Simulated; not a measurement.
# Pb2Tl4Zr2S8, r2SCAN: a self-consistent calculation at fixed positions

Program: an electronic-structure code (development build), plane waves with its own PAW datasets. The cell is disordered. It was generated, and needn't be a real material.

## Input

Lengths are in Å, energies in eV and positions fractional. Keys for the starting density, mixing and convergence are left out.

```yaml
crystal:
  lattice:
    - [7.738435, 0.393341, 0.082504]
    - [1.005768, 8.122974, 0.60476]
    - [0.682421, 0.609116, 6.58858]
  atoms:
    - { symbol: Pb, position: [0.148662, 0.336054, 0.039908] }
    - { symbol: Pb, position: [0.016405, 0.04473, 0.370505] }
    - { symbol: Tl, position: [0.327497, 0.985613, 0.91081] }
    - { symbol: Tl, position: [0.783764, 0.51699, 0.464249] }
    - { symbol: Tl, position: [0.416768, 0.087061, 0.32002] }
    - { symbol: Tl, position: [0.468858, 0.337203, 0.697263] }
    - { symbol: Zr, position: [0.018541, 0.740724, 0.090563] }
    - { symbol: Zr, position: [0.86972, 0.152507, 0.833683] }
    - { symbol: S, position: [0.415165, 0.623201, 0.91073] }
    - { symbol: S, position: [0.3896, 0.447754, 0.277116] }
    - { symbol: S, position: [0.279493, 0.806425, 0.587949] }
    - { symbol: S, position: [0.707103, 0.27296, 0.23887] }
    - { symbol: S, position: [0.692734, 0.951967, 0.585412] }
    - { symbol: S, position: [0.74454, 0.665785, 0.831933] }
    - { symbol: S, position: [0.137739, 0.331435, 0.529865] }
    - { symbol: S, position: [0.490849, 0.738759, 0.264789] }
kpoints:
  mp_grid: { grid: [3, 3, 3], shift: [0.0, 0.0, 0.0] }
magnetization:
  spin_polarized: false
scf:
  occupations: { method: fermi_dirac }
  lower_state_search: "off"
hamiltonian:
  pseudopotentials: { kind: paw }
  xc: r2scan
basis:
  ecutwfc: 500
```

## Result

- Free energy: -85307.2104 eV per cell, -5331.7006 eV per atom (its zero depends on the PAW datasets)
- Energy extrapolated to zero smearing: -85307.0070 eV per cell
- Valence electrons: 152
- k-points at the start of the run: 14
- Spin: not polarised

Electrons near each atom are the smooth valence density's integral over a sphere (radii in Å: Pb 1.40, Tl 1.40, Zr 1.40, S 1.32). The spheres may overlap, only waves up to 11 Å⁻¹ are summed, and the values aren't ionic charges.

| Atom | Electrons |
|---|---|
| Pb 1 | 11.97 |
| Pb 2 | 11.99 |
| Tl 3 | 11.26 |
| Tl 4 | 11.24 |
| Tl 5 | 11.30 |
| Tl 6 | 11.26 |
| Zr 7 | 9.62 |
| Zr 8 | 9.63 |
| S 9 | 5.10 |
| S 10 | 5.15 |
| S 11 | 5.09 |
| S 12 | 5.16 |
| S 13 | 5.07 |
| S 14 | 5.03 |
| S 15 | 5.18 |
| S 16 | 5.07 |

Long-wave Fourier components of the smooth valence density, as its integral over the cell times exp(-iG·r), in electrons:

| h k l | d, Å | Re | Im |
|---|---|---|---|
| 0 1 0 | 7.980 | 6.58 | -17.5 |
| 1 0 0 | 7.601 | -1.97 | -12.1 |
| 0 0 1 | 6.521 | -0.93 | -6.26 |
| 1 1 0 | 5.991 | -0.42 | -10.6 |
| 0 1 1 | 5.497 | 0.93 | 2.34 |
| 1 0 1 | 5.185 | 1.50 | -22.4 |
| 1 -1 0 | 5.119 | 9.06 | -8.58 |
| 1 1 1 | 4.901 | -5.72 | 9.38 |
| 1 0 -1 | 4.743 | 11.9 | -7.74 |
| 0 1 -1 | 4.696 | -0.90 | 7.25 |
| 1 -1 -1 | 4.111 | 0.68 | 7.44 |
| 1 1 -1 | 4.045 | -2.73 | -0.87 |
| 0 2 0 | 3.990 | 3.19 | -1.36 |
| 1 -1 1 | 3.947 | -9.09 | 8.01 |

This state isn't known to be the ground state.
